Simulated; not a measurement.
# Se8Co4, a composed functional: a self-consistent calculation at fixed positions

Program: an electronic-structure code (development build), plane waves with its own PAW datasets. The cell is a known structure type with other elements put in, then strained and with its atoms displaced. It was generated, and needn't be a real material.

## Input

Lengths are in Å, energies in eV and positions fractional. Keys for the starting density, mixing and convergence are left out.

```yaml
crystal:
  lattice:
    - [6.375012, 0.025819, 0.020062]
    - [0.025809, 6.245078, 0.022836]
    - [-2.676736, 0.010073, 5.763747]
  atoms:
    - { symbol: Se, position: [0.357972, 0.392591, 0.171529] }
    - { symbol: Se, position: [0.664336, 0.872864, 0.32473] }
    - { symbol: Se, position: [0.664752, 0.627453, 0.825945] }
    - { symbol: Se, position: [0.364894, 0.105999, 0.704486] }
    - { symbol: Co, position: [0.273438, 0.0031, 0.291164] }
    - { symbol: Co, position: [0.737665, 0.48097, 0.202301] }
    - { symbol: Co, position: [0.71195, 0.990065, 0.726991] }
    - { symbol: Co, position: [0.264092, 0.498125, 0.77998] }
    - { symbol: Se, position: [0.14396, 0.645186, 0.362466] }
    - { symbol: Se, position: [0.846564, 0.132267, 0.130779] }
    - { symbol: Se, position: [0.833505, 0.38708, 0.628256] }
    - { symbol: Se, position: [0.168471, 0.847791, 0.868737] }
kpoints:
  mp_grid: { grid: [3, 3, 3], shift: [0.5, 0.0, 0.5] }
magnetization:
  spin_polarized: false
scf:
  occupations: { method: fermi_dirac, width: 0.0194 }
  lower_state_search: "off"
hamiltonian:
  pseudopotentials: { kind: paw }
  xc: { exchange: r2scan, correlation: pbe }
basis:
  ecutwfc: 500
```

## Result

- Free energy: -64344.6280 eV per cell, -5362.0523 eV per atom (its zero depends on the PAW datasets)
- Energy extrapolated to zero smearing: -64344.6194 eV per cell
- Valence electrons: 196
- k-points at the start of the run: 14
- Spin: not polarised

Electrons near each atom are the smooth valence density's integral over a sphere (radii in Å: Se 1.40, Co 1.39). The spheres may overlap, only waves up to 11 Å⁻¹ are summed, and the values aren't ionic charges.

| Atom | Electrons |
|---|---|
| Se 1 | 15.02 |
| Se 2 | 14.96 |
| Se 3 | 15.05 |
| Se 4 | 15.08 |
| Co 5 | 16.41 |
| Co 6 | 16.63 |
| Co 7 | 16.61 |
| Co 8 | 16.56 |
| Se 9 | 14.95 |
| Se 10 | 15.01 |
| Se 11 | 14.95 |
| Se 12 | 14.93 |

Long-wave Fourier components of the smooth valence density, as the integral over the cell of the density times exp(-iG·r), in electrons:

| h k l | d, Å | Re | Im |
|---|---|---|---|
| 0 1 0 | 6.245 | -1.56 | 4.52 |
| 1 0 0 | 5.790 | -10.4 | 2.81 |
| 0 0 1 | 5.772 | 4.32 | 1.27 |
| 1 0 -1 | 5.360 | -2.44 | 4.58 |
| 1 1 0 | 4.268 | -0.19 | 1.16 |
| 0 1 1 | 4.254 | -8.65 | -1.78 |
| 1 -1 0 | 4.224 | -9.26 | -4.20 |
| 0 1 -1 | 4.223 | -2.70 | -2.75 |
| 1 1 -1 | 4.073 | 30.3 | 8.83 |
| 1 -1 -1 | 4.061 | 28.6 | 4.87 |
| 1 0 1 | 3.432 | -0.41 | -4.45 |
| 2 0 -1 | 3.174 | -6.92 | 5.11 |
| 1 0 -2 | 3.165 | -10.7 | 1.09 |
| 0 2 0 | 3.122 | 49.4 | 4.19 |

This state isn't known to be the ground state. Spin polarisation was switched off, and a magnetic state may lie much lower.
